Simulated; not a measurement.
# Na2Mo2Sb2, PBE: a self-consistent calculation at fixed positions

Program: an electronic-structure code (development build), plane waves with its own PAW datasets. The cell is a known structure type with other elements put in, at an estimated volume. It was generated, and needn't be a real material.

## Input

Lengths are in Å, energies in eV and positions fractional. Keys for the starting density, mixing and convergence are left out.

```yaml
crystal:
  lattice:
    - [4.225589, 0.0, 0.0]
    - [-2.112795, 3.659472, 0.0]
    - [0.0, 0.0, 9.772838]
  atoms:
    - { symbol: Na, position: [0.0, 0.0, 0.0] }
    - { symbol: Na, position: [0.0, 0.0, 0.5] }
    - { symbol: Mo, position: [0.3333, 0.6667, 0.75] }
    - { symbol: Mo, position: [0.6666, 0.3333, 0.25] }
    - { symbol: Sb, position: [0.3333, 0.6667, 0.25] }
    - { symbol: Sb, position: [0.6666, 0.3333, 0.75] }
kpoints:
  mp_grid: { grid: [5, 5, 2], shift: [0.0, 0.0, 0.0] }
magnetization:
  spin_polarized: false
scf:
  occupations: { method: fermi_dirac }
  lower_state_search: "off"
hamiltonian:
  pseudopotentials: { kind: paw }
  xc: pbe
basis:
  ecutwfc: 420
```

## Result

- Free energy: -25847.5271 eV per cell, -4307.9212 eV per atom (its zero depends on the PAW datasets)
- Energy extrapolated to zero smearing: -25847.3655 eV per cell
- Valence electrons: 76
- k-points at the start of the run: 18
- Spin: not polarised

Electrons near each atom are the smooth valence density's integral over a sphere (radii in Å: Na 1.40, Mo 1.40, Sb 1.40). The spheres may overlap, only waves up to 11 Å⁻¹ are summed, and the values aren't ionic charges.

| Atom | Electrons |
|---|---|
| Na 1 | 8.25 |
| Na 2 | 8.25 |
| Mo 3 | 12.95 |
| Mo 4 | 12.95 |
| Sb 5 | 13.65 |
| Sb 6 | 13.65 |

Long-wave Fourier components of the smooth valence density, as its integral over the cell times exp(-iG·r), in electrons:

| h k l | d, Å | Re | Im |
|---|---|---|---|
| 0 0 2 | 4.886 | -30.5 | 0.00 |
| 0 1 0 | 3.659 | -5.28 | 0.00 |
| 1 -1 0 | 3.659 | -5.30 | -0.01 |
| 1 0 0 | 3.659 | -5.30 | -0.01 |
| 0 1 1 | 3.427 | 1.82 | 0.00 |
| 0 1 -1 | 3.427 | -1.82 | 0.00 |
| 1 -1 1 | 3.427 | 1.82 | 0.00 |
| 1 -1 -1 | 3.427 | -1.82 | 0.00 |
| 1 0 1 | 3.427 | -1.82 | 0.00 |
| 1 0 -1 | 3.427 | 1.82 | 0.00 |
| 0 1 2 | 2.929 | 29.5 | 0.00 |
| 0 1 -2 | 2.929 | 29.5 | 0.00 |
| 1 -1 2 | 2.929 | 29.5 | 0.01 |
| 1 -1 -2 | 2.929 | 29.5 | 0.01 |

This state isn't known to be the ground state.
